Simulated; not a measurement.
# Si8As16, r2SCAN: a self-consistent calculation at fixed positions

Program: an electronic-structure code (development build), plane waves with its own PAW datasets. The cell is a slab in vacuum. It was generated, and needn't be a real material.

## Input

Lengths are in Å, energies in eV and positions fractional. Keys for the starting density, mixing and convergence are left out.

```yaml
crystal:
  lattice:
    - [6.230439, 0.0, 0.0]
    - [-0.032742, -6.252736, 0.0]
    - [0.0, 0.0, 20.474036]
  atoms:
    - { symbol: Si, position: [0.989928, 0.082582, 0.226781] }
    - { symbol: Si, position: [0.008854, 0.026587, 0.528085] }
    - { symbol: Si, position: [0.490706, 0.498167, 0.229212] }
    - { symbol: Si, position: [0.530238, 0.568072, 0.524723] }
    - { symbol: Si, position: [0.542986, 0.979488, 0.090159] }
    - { symbol: Si, position: [0.503712, 0.990893, 0.381872] }
    - { symbol: Si, position: [0.978018, 0.540428, 0.076156] }
    - { symbol: Si, position: [0.029596, 0.543259, 0.371989] }
    - { symbol: As, position: [0.35705, 0.394232, 0.044682] }
    - { symbol: As, position: [0.404586, 0.418163, 0.340707] }
    - { symbol: As, position: [0.106386, 0.877412, 0.114872] }
    - { symbol: As, position: [0.136846, 0.93379, 0.417316] }
    - { symbol: As, position: [0.869623, 0.599594, 0.254102] }
    - { symbol: As, position: [0.878171, 0.66542, 0.555513] }
    - { symbol: As, position: [0.582856, 0.125666, 0.191977] }
    - { symbol: As, position: [0.647549, 0.142656, 0.497231] }
    - { symbol: As, position: [0.564517, 0.665465, 0.111996] }
    - { symbol: As, position: [0.60005, 0.726063, 0.400962] }
    - { symbol: As, position: [0.817408, 0.094608, 0.04256] }
    - { symbol: As, position: [0.885121, 0.130339, 0.348001] }
    - { symbol: As, position: [0.123436, 0.429951, 0.193364] }
    - { symbol: As, position: [0.118121, 0.426645, 0.477384] }
    - { symbol: As, position: [0.380828, 0.905217, 0.254683] }
    - { symbol: As, position: [0.424067, 0.923744, 0.555423] }
kpoints:
  mp_grid: { grid: [3, 3, 1], shift: [0.0, 0.0, 0.0] }
magnetization:
  spin_polarized: false
scf:
  occupations: { method: fermi_dirac, width: 0.0366 }
  lower_state_search: "off"
hamiltonian:
  pseudopotentials: { kind: paw }
  xc: r2scan
basis:
  ecutwfc: 500
```

## Result

- Free energy: -82932.1691 eV per cell, -3455.5070 eV per atom (its zero depends on the PAW datasets)
- Energy extrapolated to zero smearing: -82932.1493 eV per cell
- Valence electrons: 272
- k-points at the start of the run: 5
- Spin: not polarised

Electrons near each atom are the smooth valence density's integral over a sphere (radii in Å: Si 1.40, As 1.40). The spheres may overlap, only waves up to 11 Å⁻¹ are summed, and the values aren't ionic charges.

| Atom | Electrons |
|---|---|
| Si 1 | 3.11 |
| Si 2 | 3.19 |
| Si 3 | 3.41 |
| Si 4 | 3.16 |
| Si 5 | 4.13 |
| Si 6 | 4.39 |
| Si 7 | 3.04 |
| Si 8 | 3.20 |
| As 9 | 13.80 |
| As 10 | 14.06 |
| As 11 | 13.97 |
| As 12 | 14.17 |
| As 13 | 14.15 |
| As 14 | 14.06 |
| As 15 | 14.37 |
| As 16 | 14.15 |
| As 17 | 14.36 |
| As 18 | 14.60 |
| As 19 | 14.11 |
| As 20 | 14.03 |
| As 21 | 14.32 |
| As 22 | 13.96 |
| As 23 | 14.13 |
| As 24 | 14.14 |

Long-wave Fourier components of the smooth valence density, as its integral over the cell times exp(-iG·r), in electrons:

| h k l | d, Å | Re | Im |
|---|---|---|---|
| 0 0 1 | 20.474 | -43.7 | -133 |
| 0 0 2 | 10.237 | 33.3 | -25.3 |
| 0 0 3 | 6.825 | -30.8 | -20.1 |
| 0 1 0 | 6.253 | 10.2 | 10.3 |
| 1 0 0 | 6.230 | -10.9 | 1.70 |
| 0 1 1 | 5.980 | -7.98 | -11.1 |
| 0 1 -1 | 5.980 | -7.89 | -13.7 |
| 1 0 1 | 5.960 | -7.92 | 1.93 |
| 1 0 -1 | 5.960 | 2.27 | -9.32 |
| 0 1 2 | 5.336 | 23.2 | -2.53 |
| 0 1 -2 | 5.336 | -1.33 | -0.25 |
| 1 0 2 | 5.322 | 2.46 | 10.7 |
| 1 0 -2 | 5.322 | -0.31 | 0.59 |
| 0 0 4 | 5.119 | 9.97 | -28.2 |

This state isn't known to be the ground state.
